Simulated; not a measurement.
# F6Be3, a composed functional: a self-consistent calculation at fixed positions

Program: an electronic-structure code (development build), plane waves with its own PAW datasets. The cell matches entry 4324085 of the Crystallography Open Database, at 1.038 times its volume per atom.

## Input

Lengths are in Å, energies in eV and positions fractional. Keys for the starting density, mixing and convergence are left out.

```yaml
crystal:
  lattice:
    - [2.399409, 4.155894, 0.0]
    - [-2.399409, 4.155894, 0.0]
    - [0.0, 0.0, 5.25298]
  atoms:
    - { symbol: F, position: [0.4164, 0.8507, 0.21312] }
    - { symbol: F, position: [0.7329, 0.4164, 0.54645] }
    - { symbol: F, position: [0.8507, 0.7329, 0.87979] }
    - { symbol: F, position: [0.2671, 0.1493, 0.78688] }
    - { symbol: F, position: [0.1493, 0.5836, 0.45355] }
    - { symbol: F, position: [0.5836, 0.2671, 0.12021] }
    - { symbol: Be, position: [0.47, 0.53, 0.3333] }
    - { symbol: Be, position: [0.0, 0.47, 0.66663] }
    - { symbol: Be, position: [0.53, 0.0, 0.99997] }
kpoints:
  mp_grid: { grid: [4, 4, 4], shift: [0.0, 0.0, 0.0] }
magnetization:
  spin_polarized: false
scf:
  occupations: { method: fermi_dirac }
  lower_state_search: "off"
hamiltonian:
  pseudopotentials: { kind: paw }
  xc: { exchange: pbe, correlation: lyp }
basis:
  ecutwfc: 420
```

## Result

- Free energy: -5147.9086 eV per cell, -571.9898 eV per atom (its zero depends on the PAW datasets)
- Energy extrapolated to zero smearing: -5147.9086 eV per cell
- Valence electrons: 48
- k-points at the start of the run: 14
- Spin: not polarised

Electrons near each atom are the smooth valence density's integral over a sphere (radii in Å: F 0.96, Be 1.31). The spheres may overlap, only waves up to 11 Å⁻¹ are summed, and the values aren't ionic charges.

| Atom | Electrons |
|---|---|
| F 1 | 6.81 |
| F 2 | 6.81 |
| F 3 | 6.81 |
| F 4 | 6.81 |
| F 5 | 6.81 |
| F 6 | 6.81 |
| Be 7 | 5.44 |
| Be 8 | 5.44 |
| Be 9 | 5.44 |

Long-wave Fourier components of the smooth valence density, as its integral over the cell times exp(-iG·r), in electrons:

| h k l | d, Å | Re | Im |
|---|---|---|---|
| 0 1 0 | 4.156 | -5.49 | 0.00 |
| 1 0 0 | 4.156 | -5.49 | 0.00 |
| 1 1 0 | 4.156 | -5.49 | 0.00 |
| 0 1 1 | 3.259 | 14.2 | 0.00 |
| 0 1 -1 | 3.259 | 8.17 | 0.00 |
| 1 0 1 | 3.259 | -7.08 | 12.3 |
| 1 0 -1 | 3.259 | -4.09 | -7.08 |
| 1 1 1 | 3.259 | -4.09 | -7.08 |
| 1 1 -1 | 3.259 | -7.08 | 12.3 |
| 1 2 0 | 2.399 | -5.70 | -11.1 |
| 1 -1 0 | 2.399 | -5.70 | -11.1 |
| 2 1 0 | 2.399 | -5.70 | 11.1 |
| 0 1 2 | 2.220 | -19.0 | 0.00 |
| 0 1 -2 | 2.220 | -2.81 | 0.00 |

This state isn't known to be the ground state.
